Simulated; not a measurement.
# TbRh, r2SCANh: a self-consistent calculation at fixed positions

Program: an electronic-structure code (development build), plane waves with its own PAW datasets. The cell is a known structure type with other elements put in, at an estimated volume. It was generated, and needn't be a real material.

## Input

Lengths are in Å, energies in eV and positions fractional. Keys for the starting density, mixing and convergence are left out.

```yaml
crystal:
  lattice:
    - [3.409776, 0.0, 0.0]
    - [0.0, 3.409776, 0.0]
    - [0.0, 0.0, 3.409776]
  atoms:
    - { symbol: Tb, position: [0.5, 0.5, 0.5] }
    - { symbol: Rh, position: [0.0, 0.0, 0.0] }
kpoints:
  mp_grid: { grid: [3, 3, 3], shift: [0, 0, 0] }
magnetization:
  spin_polarized: false
scf:
  occupations: { method: fermi_dirac, width: 0.0869 }
hamiltonian:
  pseudopotentials: { kind: paw }
  xc: r2scanh
basis:
  ecutwfc: 500
```

## Result

The hybrid ran on the mesh above. Its free energy and density were then corrected to a 5×5×5 mesh, by adding the change that an r2SCAN run showed between the two meshes.

- Free energy: -16365.9268 eV per cell, -8182.9634 eV per atom (its zero depends on the PAW datasets)
- Valence electrons: 36
- Spin: not polarised

Electrons near each atom are the smooth valence density's integral over a sphere (radii in Å: Tb 1.40, Rh 1.40). The spheres may overlap, only waves up to 11 Å⁻¹ are summed, and the values aren't ionic charges.

| Atom | Electrons |
|---|---|
| Tb 1 | 16.89 |
| Rh 2 | 16.30 |

Long-wave Fourier components of the smooth valence density, as its integral over the cell times exp(-iG·r), in electrons:

| h k l | d, Å | Re | Im |
|---|---|---|---|
| 0 0 1 | 3.410 | -0.76 | 0.00 |
| 0 1 0 | 3.410 | -0.76 | 0.00 |
| 1 0 0 | 3.410 | -0.76 | 0.00 |
| 0 1 1 | 2.411 | 18.1 | 0.00 |
| 0 1 -1 | 2.411 | 18.1 | 0.00 |
| 1 0 1 | 2.411 | 18.1 | 0.00 |
| 1 0 -1 | 2.411 | 18.1 | 0.00 |
| 1 1 0 | 2.411 | 18.1 | 0.00 |
| 1 -1 0 | 2.411 | 18.1 | 0.00 |
| 1 1 1 | 1.969 | -1.07 | 0.00 |
| 1 1 -1 | 1.969 | -1.07 | 0.00 |
| 1 -1 1 | 1.969 | -1.07 | 0.00 |
| 1 -1 -1 | 1.969 | -1.07 | 0.00 |
| 0 0 2 | 1.705 | 10.9 | 0.00 |

This state isn't known to be the ground state.
